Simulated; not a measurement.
# Li4Tl2Mg2, PBEsol: a self-consistent calculation at fixed positions

Program: an electronic-structure code (development build), plane waves with its own PAW datasets. The cell is strained, with displaced atoms. It was generated, and needn't be a real material.

## Input

Lengths are in Å, energies in eV and positions fractional. Keys for the starting density, mixing and convergence are left out.

```yaml
crystal:
  lattice:
    - [-3.429136, 7.00731, 3.292405]
    - [3.464959, -0.06498, 3.45819]
    - [3.383576, 3.472674, 0.016403]
  atoms:
    - { symbol: Li, position: [0.121255, 0.380049, 0.252727] }
    - { symbol: Li, position: [0.615814, 0.86123, 0.248989] }
    - { symbol: Li, position: [0.390646, 0.152112, 0.724502] }
    - { symbol: Li, position: [0.876004, 0.611395, 0.755137] }
    - { symbol: Tl, position: [0.236079, 0.751251, 0.51624] }
    - { symbol: Tl, position: [0.742868, 0.241695, 0.506826] }
    - { symbol: Mg, position: [0.004044, 0.02838, 0.973967] }
    - { symbol: Mg, position: [0.493409, 0.488994, 0.019581] }
kpoints:
  mp_grid: { grid: [3, 4, 5], shift: [0.5, 0.5, 0.5] }
magnetization:
  spin_polarized: false
scf:
  occupations: { method: fermi_dirac }
  lower_state_search: "off"
hamiltonian:
  pseudopotentials: { kind: paw }
  xc: pbesol
basis:
  ecutwfc: 420
```

## Result

- Free energy: -27229.0421 eV per cell, -3403.6303 eV per atom (its zero depends on the PAW datasets)
- Energy extrapolated to zero smearing: -27228.9852 eV per cell
- Valence electrons: 58
- k-points at the start of the run: 30
- Spin: not polarised

Electrons near each atom are the smooth valence density's integral over a sphere (radii in Å: Li 1.40, Tl 1.40, Mg 1.40). The spheres may overlap, only waves up to 11 Å⁻¹ are summed, and the values aren't ionic charges.

| Atom | Electrons |
|---|---|
| Li 1 | 2.66 |
| Li 2 | 2.64 |
| Li 3 | 2.67 |
| Li 4 | 2.65 |
| Tl 5 | 11.33 |
| Tl 6 | 11.33 |
| Mg 7 | 8.79 |
| Mg 8 | 8.80 |

Long-wave Fourier components of the smooth valence density, as its integral over the cell times exp(-iG·r), in electrons:

| h k l | d, Å | Re | Im |
|---|---|---|---|
| 1 0 0 | 7.867 | 0.27 | -0.47 |
| 1 0 1 | 4.194 | 0.16 | 2.03 |
| 0 1 0 | 4.181 | -0.17 | -2.19 |
| 0 1 1 | 4.132 | -0.76 | 0.50 |
| 1 -1 0 | 4.063 | -2.30 | 0.21 |
| 1 1 1 | 3.963 | -2.38 | -0.71 |
| 0 0 1 | 3.936 | -2.34 | 1.57 |
| 2 0 0 | 3.933 | -0.95 | -2.10 |
| 2 0 1 | 3.503 | 23.0 | 1.37 |
| 1 -1 -1 | 3.414 | 22.5 | 2.68 |
| 1 1 0 | 3.407 | 22.5 | 0.79 |
| 2 -1 0 | 3.223 | -1.31 | 0.68 |
| 2 1 1 | 3.146 | 0.90 | -0.61 |
| 1 0 -1 | 3.092 | -0.32 | -2.29 |

This state isn't known to be the ground state.
